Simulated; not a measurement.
# HBr, a composed functional: a self-consistent calculation at fixed positions

Program: an electronic-structure code (development build), plane waves with its own PAW datasets. The cell matches entry 1010386 of the Crystallography Open Database, at 0.991 times its volume per atom.

## Input

Lengths are in Å, energies in eV and positions fractional. Keys for the starting density, mixing and convergence are left out.

```yaml
crystal:
  lattice:
    - [0.0, 2.81123388, 3.02207642]
    - [2.76886599, 0.0, 3.02207642]
    - [2.76886599, 2.81123388, 0.0]
  atoms:
    - { symbol: H, position: [0.0, 0.0, 0.0] }
    - { symbol: Br, position: [0.5, 0.5, 0.5] }
kpoints:
  mp_grid: { grid: [5, 5, 5], shift: [0.5, 0.0, 0.5] }
magnetization:
  spin_polarized: false
scf:
  occupations: { method: fermi_dirac }
hamiltonian:
  pseudopotentials: { kind: paw }
  xc:
    exchange: { pbe: { weight: 1.0, kappa: 1.027, mu: 0.1333 } }
    correlation: { pbesol: 1.0 }
basis:
  ecutwfc: 420
```

## Result

- Free energy: -2756.6255 eV per cell, -1378.3128 eV per atom (its zero depends on the PAW datasets)
- Energy extrapolated to zero smearing: -2756.6150 eV per cell
- Valence electrons: 8
- k-points at the start of the run: 27
- Spin: not polarised

Electrons near each atom are the smooth valence density's integral over a sphere (radii in Å: H 0.66, Br 1.40). The spheres may overlap, only waves up to 11 Å⁻¹ are summed, and the values aren't ionic charges.

| Atom | Electrons |
|---|---|
| H 1 | 0.32 |
| Br 2 | 5.77 |

Long-wave Fourier components of the smooth valence density, as its integral over the cell times exp(-iG·r), in electrons:

| h k l | d, Å | Re | Im |
|---|---|---|---|
| 0 0 1 | 3.304 | -2.78 | 0.00 |
| 0 1 0 | 3.304 | -2.78 | 0.00 |
| 1 0 0 | 3.304 | -2.78 | 0.00 |
| 1 1 1 | 3.304 | -2.78 | 0.00 |
| 1 1 0 | 3.022 | 3.22 | 0.00 |
| 1 0 1 | 2.811 | 2.84 | 0.00 |
| 0 1 1 | 2.769 | 2.76 | 0.00 |
| 0 1 -1 | 2.058 | 1.11 | 0.00 |
| 2 1 1 | 2.058 | 1.11 | 0.00 |
| 1 0 -1 | 2.042 | 1.07 | 0.00 |
| 1 2 1 | 2.042 | 1.07 | 0.00 |
| 1 1 2 | 1.973 | 0.93 | 0.00 |
| 1 -1 0 | 1.973 | 0.93 | 0.00 |
| 1 1 -1 | 1.794 | -0.14 | 0.00 |

This state isn't known to be the ground state.
